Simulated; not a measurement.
# Ag2Cd4Ga2S8, PBE: a self-consistent calculation at fixed positions

Program: an electronic-structure code (development build), plane waves with its own PAW datasets. The cell matches entry 2205826 of the Crystallography Open Database, at 1.002 times its volume per atom.

## Input

Lengths are in Å, energies in eV and positions fractional. Keys for the starting density, mixing and convergence are left out.

```yaml
crystal:
  lattice:
    - [8.144479, 0.0, 0.0]
    - [0.0, 6.943645, 0.0]
    - [0.0, 0.0, 6.605438]
  atoms:
    - { symbol: Ag, position: [0.0, 0.33896, 0.50805] }
    - { symbol: Ag, position: [0.5, 0.66104, 0.00805] }
    - { symbol: Cd, position: [0.25226, 0.82638, 0.51089] }
    - { symbol: Cd, position: [0.24774, 0.17362, 0.01089] }
    - { symbol: Cd, position: [0.74774, 0.82638, 0.51089] }
    - { symbol: Cd, position: [0.75226, 0.17362, 0.01089] }
    - { symbol: Ga, position: [0.5, 0.32571, 0.50781] }
    - { symbol: Ga, position: [0.0, 0.67429, 0.00781] }
    - { symbol: S, position: [0.26431, 0.1725, 0.3949] }
    - { symbol: S, position: [0.23569, 0.8275, 0.8949] }
    - { symbol: S, position: [0.73569, 0.1725, 0.3949] }
    - { symbol: S, position: [0.76431, 0.8275, 0.8949] }
    - { symbol: S, position: [0.0, 0.6778, 0.3619] }
    - { symbol: S, position: [0.5, 0.3222, 0.8619] }
    - { symbol: S, position: [0.5, 0.6394, 0.3949] }
    - { symbol: S, position: [0.0, 0.3606, 0.8949] }
kpoints:
  mp_grid: { grid: [3, 3, 3], shift: [0.0, 0.5, 0.5] }
magnetization:
  spin_polarized: false
scf:
  occupations: { method: fermi_dirac }
  lower_state_search: "off"
hamiltonian:
  pseudopotentials: { kind: paw }
  xc: pbe
basis:
  ecutwfc: 420
```

## Result

- Free energy: -62990.7529 eV per cell, -3936.9221 eV per atom (its zero depends on the PAW datasets)
- Energy extrapolated to zero smearing: -62990.7529 eV per cell
- Valence electrons: 192
- k-points at the start of the run: 8
- Spin: not polarised

Electrons near each atom are the smooth valence density's integral over a sphere (radii in Å: Ag 1.40, Cd 1.40, Ga 1.40, S 1.32). The spheres may overlap, only waves up to 11 Å⁻¹ are summed, and the values aren't ionic charges.

| Atom | Electrons |
|---|---|
| Ag 1 | 18.05 |
| Ag 2 | 18.05 |
| Cd 3 | 18.77 |
| Cd 4 | 18.77 |
| Cd 5 | 18.77 |
| Cd 6 | 18.77 |
| Ga 7 | 12.20 |
| Ga 8 | 12.20 |
| S 9 | 5.39 |
| S 10 | 5.39 |
| S 11 | 5.39 |
| S 12 | 5.39 |
| S 13 | 5.41 |
| S 14 | 5.41 |
| S 15 | 5.41 |
| S 16 | 5.41 |

Long-wave Fourier components of the smooth valence density, as its integral over the cell times exp(-iG·r), in electrons:

| h k l | d, Å | Re | Im |
|---|---|---|---|
| 0 1 0 | 6.944 | 2.89 | 0.00 |
| 1 1 0 | 5.284 | 0.00 | -6.18 |
| 1 -1 0 | 5.284 | 0.00 | 6.18 |
| 1 0 1 | 5.130 | -6.84 | 0.13 |
| 1 0 -1 | 5.130 | -6.84 | -0.13 |
| 0 1 1 | 4.786 | -1.09 | -11.0 |
| 0 1 -1 | 4.786 | 1.09 | -11.0 |
| 1 1 1 | 4.126 | 5.71 | -0.36 |
| 1 1 -1 | 4.126 | 5.71 | 0.36 |
| 1 -1 1 | 4.126 | 5.71 | -0.36 |
| 1 -1 -1 | 4.126 | 5.71 | 0.36 |
| 2 0 0 | 4.072 | -12.2 | 0.00 |
| 2 1 0 | 3.513 | -64.3 | 0.00 |
| 2 -1 0 | 3.513 | -64.3 | 0.00 |

This state isn't known to be the ground state.
